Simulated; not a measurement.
# Si4Te4, PBE: a self-consistent calculation at fixed positions

Program: an electronic-structure code (development build), plane waves with its own PAW datasets. The cell is a known structure type with other elements put in, at an estimated volume. It was generated, and needn't be a real material.

## Input

Lengths are in Å, energies in eV and positions fractional. Keys for the starting density, mixing and convergence are left out.

```yaml
crystal:
  lattice:
    - [7.365535, 0.0, 0.0]
    - [0.0, 3.923054, 0.0]
    - [0.0, 0.0, 5.695321]
  atoms:
    - { symbol: Si, position: [0.0703, 0.25, 0.8267] }
    - { symbol: Si, position: [0.4297, 0.75, 0.3267] }
    - { symbol: Si, position: [0.5703, 0.25, 0.6733] }
    - { symbol: Si, position: [0.9297, 0.75, 0.1733] }
    - { symbol: Te, position: [0.1716, 0.25, 0.37428] }
    - { symbol: Te, position: [0.3284, 0.75, 0.87428] }
    - { symbol: Te, position: [0.6716, 0.25, 0.12572] }
    - { symbol: Te, position: [0.8284, 0.75, 0.62572] }
kpoints:
  mp_grid: { grid: [3, 5, 3], shift: [0.0, 0.0, 0.0] }
magnetization:
  spin_polarized: false
scf:
  occupations: { method: cold, width: 0.0327 }
  lower_state_search: "off"
hamiltonian:
  pseudopotentials: { kind: paw }
  xc: pbe
basis:
  ecutwfc: 420
```

## Result

- Free energy: -30460.0842 eV per cell, -3807.5105 eV per atom (its zero depends on the PAW datasets)
- Energy extrapolated to zero smearing: -30460.0840 eV per cell
- Valence electrons: 80
- k-points at the start of the run: 12
- Spin: not polarised

Electrons near each atom are the smooth valence density's integral over a sphere (radii in Å: Si 1.40, Te 1.40). The spheres may overlap, only waves up to 11 Å⁻¹ are summed, and the values aren't ionic charges.

| Atom | Electrons |
|---|---|
| Si 1 | 3.17 |
| Si 2 | 3.17 |
| Si 3 | 3.17 |
| Si 4 | 3.17 |
| Te 5 | 14.21 |
| Te 6 | 14.21 |
| Te 7 | 14.21 |
| Te 8 | 14.21 |

Long-wave Fourier components of the smooth valence density, as its integral over the cell times exp(-iG·r), in electrons:

| h k l | d, Å | Re | Im |
|---|---|---|---|
| 1 0 1 | 4.505 | -12.5 | 0.00 |
| 1 0 -1 | 4.505 | -12.5 | 0.00 |
| 2 0 0 | 3.683 | -20.0 | 0.00 |
| 0 1 1 | 3.231 | -23.9 | 0.00 |
| 0 1 -1 | 3.231 | 23.9 | 0.00 |
| 2 0 1 | 3.092 | -19.7 | 0.00 |
| 2 0 -1 | 3.092 | 19.7 | 0.00 |
| 1 1 1 | 2.959 | 22.2 | 0.00 |
| 1 1 -1 | 2.959 | 22.2 | 0.00 |
| 1 -1 1 | 2.959 | -22.2 | 0.00 |
| 1 -1 -1 | 2.959 | -22.2 | 0.00 |
| 0 0 2 | 2.848 | -2.30 | 0.00 |
| 2 1 0 | 2.685 | -30.3 | 0.00 |
| 2 -1 0 | 2.685 | 30.3 | 0.00 |

This state isn't known to be the ground state.
